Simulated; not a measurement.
# O2Nd2S2, a composed functional: a self-consistent calculation at fixed positions

Program: an electronic-structure code (development build), plane waves with its own PAW datasets. The cell is a known structure type with other elements put in, at an estimated volume. It was generated, and needn't be a real material.

## Input

Lengths are in Å, energies in eV and positions fractional. Keys for the starting density, mixing and convergence are left out.

```yaml
crystal:
  lattice:
    - [2.124178, 3.679175, 0.0]
    - [-2.124178, 3.679175, 0.0]
    - [0.0, -2.452783, 7.036682]
  atoms:
    - { symbol: O, position: [0.1218, 0.1218, 0.3654] }
    - { symbol: O, position: [0.8782, 0.8782, 0.6346] }
    - { symbol: Nd, position: [0.2424, 0.2424, 0.7272] }
    - { symbol: Nd, position: [0.7576, 0.7576, 0.2728] }
    - { symbol: S, position: [0.3701, 0.3701, 0.1103] }
    - { symbol: S, position: [0.6299, 0.6299, 0.8897] }
kpoints:
  mp_grid: { grid: [5, 5, 3], shift: [0.5, 0.5, 0.0] }
magnetization:
  spin_polarized: false
scf:
  occupations: { method: fermi_dirac, width: 0.0698 }
  lower_state_search: "off"
hamiltonian:
  pseudopotentials: { kind: paw }
  xc: { exchange: pbe, correlation: lyp }
basis:
  ecutwfc: 420
```

## Result

- Free energy: -17596.6888 eV per cell, -2932.7815 eV per atom (its zero depends on the PAW datasets)
- Energy extrapolated to zero smearing: -17596.3921 eV per cell
- Valence electrons: 52
- k-points at the start of the run: 24
- Spin: not polarised

Electrons near each atom are the smooth valence density's integral over a sphere (radii in Å: O 0.95, Nd 1.40, S 1.32). The spheres may overlap, only waves up to 11 Å⁻¹ are summed, and the values aren't ionic charges.

| Atom | Electrons |
|---|---|
| O 1 | 5.55 |
| O 2 | 5.55 |
| Nd 3 | 11.52 |
| Nd 4 | 11.52 |
| S 5 | 5.47 |
| S 6 | 5.47 |

Long-wave Fourier components of the smooth valence density, as its integral over the cell times exp(-iG·r), in electrons:

| h k l | d, Å | Re | Im |
|---|---|---|---|
| 0 0 1 | 7.037 | -2.97 | 0.00 |
| 1 0 0 | 3.624 | 3.22 | 0.00 |
| 0 1 0 | 3.624 | 3.22 | 0.00 |
| 1 1 -1 | 3.624 | 3.22 | 0.00 |
| 0 0 2 | 3.518 | -15.0 | 0.00 |
| 1 0 -1 | 3.474 | -15.3 | 0.00 |
| 0 1 -1 | 3.474 | -15.3 | 0.00 |
| 1 1 0 | 3.474 | -15.3 | 0.00 |
| 1 0 1 | 3.018 | -1.59 | 0.00 |
| 1 1 -2 | 3.018 | -1.59 | 0.00 |
| 0 1 1 | 3.018 | -1.59 | 0.00 |
| 1 0 -2 | 2.774 | -1.11 | 0.00 |
| 0 1 -2 | 2.774 | -1.11 | 0.00 |
| 1 1 1 | 2.774 | -1.11 | 0.00 |

A later search on this cell and these settings reached a state 1.2 meV per atom lower, so the state above isn't the ground state.
